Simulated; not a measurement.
# Mn4Pd8Sb4, a composed functional: a self-consistent calculation at fixed positions

Program: an electronic-structure code (development build), plane waves with its own PAW datasets. The cell is a slab in vacuum. It was generated, and needn't be a real material.

## Input

Lengths are in Å, energies in eV and positions fractional. Keys for the starting density, mixing and convergence are left out.

```yaml
crystal:
  lattice:
    - [4.57594, 0.0, 0.0]
    - [2.355603, 3.898754, 0.0]
    - [0.0, 0.0, 25.470962]
  atoms:
    - { symbol: Mn, position: [0.010254, 0.090156, 0.028997], spin: 4.5 }
    - { symbol: Mn, position: [0.424017, 0.335005, 0.159427], spin: 4.5 }
    - { symbol: Mn, position: [0.753135, 0.655801, 0.310855], spin: 4.5 }
    - { symbol: Mn, position: [0.174264, 0.844964, 0.43622], spin: 4.5 }
    - { symbol: Pd, position: [0.435446, 0.338462, 0.053667], spin: 1.0 }
    - { symbol: Pd, position: [0.664504, 0.659246, 0.191242], spin: 1.0 }
    - { symbol: Pd, position: [0.154269, 0.845411, 0.342075], spin: 1.0 }
    - { symbol: Pd, position: [0.498913, 0.135659, 0.478309], spin: 1.0 }
    - { symbol: Pd, position: [0.091591, 0.970083, 0.121481], spin: 1.0 }
    - { symbol: Pd, position: [0.519596, 0.2763, 0.276526], spin: 1.0 }
    - { symbol: Pd, position: [0.795527, 0.584843, 0.40015], spin: 1.0 }
    - { symbol: Pd, position: [0.260885, 0.905426, 0.530105], spin: 1.0 }
    - { symbol: Sb, position: [0.662335, 0.671938, 0.074746] }
    - { symbol: Sb, position: [0.182759, 0.949917, 0.231521] }
    - { symbol: Sb, position: [0.369025, 0.359872, 0.377472] }
    - { symbol: Sb, position: [0.867087, 0.541402, 0.523846] }
kpoints:
  mp_grid: { grid: [5, 5, 1], shift: [0.5, 0.0, 0.0] }
magnetization:
  spin_polarized: true
scf:
  occupations: { method: fermi_dirac }
hamiltonian:
  pseudopotentials: { kind: paw }
  xc: { exchange: r2scan, correlation: pbe }
basis:
  ecutwfc: 500
```

## Result

- Free energy: -97487.1681 eV per cell, -6092.9480 eV per atom (its zero depends on the PAW datasets)
- Energy extrapolated to zero smearing: -97487.0700 eV per cell
- Valence electrons: 264
- k-points at the start of the run: 13
- Spin: collinear

Electrons near each atom are the smooth valence density's integral over a sphere (radii in Å: Mn 1.40, Pd 1.40, Sb 1.40). The spheres may overlap, only waves up to 11 Å⁻¹ are summed, and the values aren't ionic charges. The spin moments are the program's own, from other spheres that don't overlap.

| Atom | Electrons | Spin moment, μB |
|---|---|---|
| Mn 1 | 14.31 | 3.98 |
| Mn 2 | 14.14 | 4.09 |
| Mn 3 | 14.45 | 3.89 |
| Mn 4 | 14.52 | 3.88 |
| Pd 5 | 17.70 | 0.15 |
| Pd 6 | 17.77 | 0.09 |
| Pd 7 | 18.04 | 0.10 |
| Pd 8 | 17.63 | 0.04 |
| Pd 9 | 17.55 | 0.15 |
| Pd 10 | 17.48 | 0.09 |
| Pd 11 | 17.78 | 0.12 |
| Pd 12 | 17.75 | 0.04 |
| Sb 13 | 13.48 | 0.00 |
| Sb 14 | 13.52 | -0.01 |
| Sb 15 | 14.00 | -0.02 |
| Sb 16 | 13.29 | -0.03 |

Long-wave Fourier components of the smooth valence density, as its integral over the cell times exp(-iG·r), in electrons:

| h k l | d, Å | Re | Im |
|---|---|---|---|
| 0 0 1 | 25.471 | -33.2 | -142 |
| 0 0 2 | 12.736 | 32.4 | -6.28 |
| 0 0 3 | 8.490 | -16.9 | -42.8 |
| 0 0 4 | 6.368 | 10.2 | -28.1 |
| 0 0 5 | 5.094 | -16.3 | -2.27 |
| 0 0 6 | 4.245 | 13.6 | -34.5 |
| 1 1 0 | 3.976 | 17.6 | -17.1 |
| 1 1 1 | 3.929 | 18.7 | -9.79 |
| 1 1 -1 | 3.929 | 20.9 | 17.3 |
| 1 0 0 | 3.917 | -19.6 | -16.8 |
| 0 1 0 | 3.899 | 4.88 | 15.0 |
| 1 0 1 | 3.871 | -5.70 | 26.8 |
| 1 0 -1 | 3.871 | 1.20 | -8.84 |
| 0 1 1 | 3.854 | 11.0 | -18.5 |

This state isn't known to be the ground state.
